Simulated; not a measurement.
# F3GaBr3, r2SCANh: a self-consistent calculation at fixed positions

Program: an electronic-structure code (development build), plane waves with its own PAW datasets. The cell is a known structure type with other elements put in, at an estimated volume. It was generated, and needn't be a real material.

## Input

Lengths are in Å, energies in eV and positions fractional. Keys for the starting density, mixing and convergence are left out.

```yaml
crystal:
  lattice:
    - [5.353674, 0.0, 0.0]
    - [0.0, 5.353674, 0.0]
    - [0.0, 0.0, 5.353674]
  atoms:
    - { symbol: F, position: [0.5, 0.5, 0.0] }
    - { symbol: F, position: [0.0, 0.5, 0.5] }
    - { symbol: F, position: [0.5, 0.0, 0.5] }
    - { symbol: Ga, position: [0.5, 0.5, 0.5] }
    - { symbol: Br, position: [0.5, 0.0, 0.0] }
    - { symbol: Br, position: [0.0, 0.5, 0.0] }
    - { symbol: Br, position: [0.0, 0.0, 0.5] }
kpoints:
  mp_grid: { grid: [2, 2, 2], shift: [0, 0, 0] }
magnetization:
  spin_polarized: false
scf:
  occupations: { method: fermi_dirac, width: 0.0358 }
hamiltonian:
  pseudopotentials: { kind: paw }
  xc: r2scanh
basis:
  ecutwfc: 500
```

## Result

The hybrid ran on the mesh above. Its free energy and density were then corrected to a 4×4×4 mesh, by adding the change that an r2SCAN run showed between the two meshes.

- Free energy: -14587.0317 eV per cell, -2083.8617 eV per atom (its zero depends on the PAW datasets)
- Valence electrons: 55
- k-points at the start of the run: 4
- Spin: not polarised

Electrons near each atom are the smooth valence density's integral over a sphere (radii in Å: F 0.96, Ga 1.40, Br 1.40). The spheres may overlap, only waves up to 11 Å⁻¹ are summed, and the values aren't ionic charges.

| Atom | Electrons |
|---|---|
| F 1 | 6.54 |
| F 2 | 6.54 |
| F 3 | 6.54 |
| Ga 4 | 11.27 |
| Br 5 | 5.68 |
| Br 6 | 5.68 |
| Br 7 | 5.68 |

Long-wave Fourier components of the smooth valence density, as its integral over the cell times exp(-iG·r), in electrons:

| h k l | d, Å | Re | Im |
|---|---|---|---|
| 0 0 1 | 5.354 | -12.3 | 0.00 |
| 0 1 0 | 5.354 | -12.3 | 0.00 |
| 1 0 0 | 5.354 | -12.3 | 0.00 |
| 0 1 1 | 3.786 | 0.16 | 0.00 |
| 0 1 -1 | 3.786 | 0.16 | 0.00 |
| 1 0 1 | 3.786 | 0.16 | 0.00 |
| 1 0 -1 | 3.786 | 0.16 | 0.00 |
| 1 1 0 | 3.786 | 0.16 | 0.00 |
| 1 -1 0 | 3.786 | 0.16 | 0.00 |
| 1 1 1 | 3.091 | -1.16 | 0.00 |
| 1 1 -1 | 3.091 | -1.16 | 0.00 |
| 1 -1 1 | 3.091 | -1.16 | 0.00 |
| 1 -1 -1 | 3.091 | -1.16 | 0.00 |
| 0 0 2 | 2.677 | 30.2 | 0.00 |

This state isn't known to be the ground state.
